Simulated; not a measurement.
# SrHGeGaAu2ErSi2, a composed functional: a self-consistent calculation at fixed positions

Program: an electronic-structure code (development build), plane waves with its own PAW datasets. The cell is a stack of two films. It was generated, and needn't be a real material.

## Input

Lengths are in Å, energies in eV and positions fractional. Keys for the starting density, mixing and convergence are left out.

```yaml
crystal:
  lattice:
    - [4.097581, 0.022863, 0.052564]
    - [0.02488, 4.643727, -0.093428]
    - [0.112564, -0.183851, 9.272326]
  atoms:
    - { symbol: Sr, position: [0.574085, 0.795807, 0.350654] }
    - { symbol: H, position: [0.116424, 0.709565, 0.218166] }
    - { symbol: Ge, position: [0.577279, 0.168573, 0.073899] }
    - { symbol: Ga, position: [0.039492, 0.366302, 0.234505] }
    - { symbol: Au, position: [0.403506, 0.344254, 0.89033] }
    - { symbol: Au, position: [0.912409, 0.862404, 0.908104] }
    - { symbol: Er, position: [0.429423, 0.838197, 0.631881] }
    - { symbol: Si, position: [0.965283, 0.348737, 0.768615] }
    - { symbol: Si, position: [0.898821, 0.297805, 0.52907] }
kpoints:
  mp_grid: { grid: [5, 4, 2], shift: [0.0, 0.0, 0.5] }
magnetization:
  spin_polarized: false
scf:
  occupations: { method: fermi_dirac }
  lower_state_search: standard
hamiltonian:
  pseudopotentials: { kind: paw }
  xc: { exchange: r2scan, correlation: pbesol }
basis:
  ecutwfc: 500
```

## Result

- Free energy: -51425.5889 eV per cell, -5713.9543 eV per atom (its zero depends on the PAW datasets)
- Energy extrapolated to zero smearing: -51425.3730 eV per cell
- Valence electrons: 106
- k-points at the start of the run: 20
- Spin: not polarised

Electrons near each atom are the smooth valence density's integral over a sphere (radii in Å: Sr 1.40, H 0.66, Ge 1.40, Ga 1.40, Au 1.40, Er 1.40, Si 1.40). The spheres may overlap, only waves up to 11 Å⁻¹ are summed, and the values aren't ionic charges.

| Atom | Electrons |
|---|---|
| Sr 1 | 8.18 |
| H 2 | 0.70 |
| Ge 3 | 13.73 |
| Ga 4 | 12.12 |
| Au 5 | 18.52 |
| Au 6 | 17.91 |
| Er 7 | 20.00 |
| Si 8 | 3.97 |
| Si 9 | 3.36 |

Long-wave Fourier components of the smooth valence density, as its integral over the cell times exp(-iG·r), in electrons:

| h k l | d, Å | Re | Im |
|---|---|---|---|
| 0 0 1 | 9.264 | 19.8 | 14.1 |
| 0 1 0 | 4.641 | 8.96 | -1.05 |
| 0 0 2 | 4.632 | 1.07 | 5.41 |
| 0 1 -1 | 4.218 | 12.9 | -29.7 |
| 1 0 0 | 4.096 | -16.1 | -1.35 |
| 0 1 1 | 4.084 | -14.5 | -12.3 |
| 1 0 1 | 3.782 | 12.6 | -5.29 |
| 1 0 -1 | 3.712 | -1.63 | 17.9 |
| 0 1 -2 | 3.346 | 9.37 | 8.98 |
| 0 1 2 | 3.215 | 11.9 | -8.58 |
| 1 0 2 | 3.108 | -14.3 | 21.1 |
| 1 1 0 | 3.089 | -10.9 | 8.95 |
| 0 0 3 | 3.088 | 5.65 | 29.2 |
| 1 -1 0 | 3.054 | -3.84 | 8.38 |

This state isn't known to be the ground state.
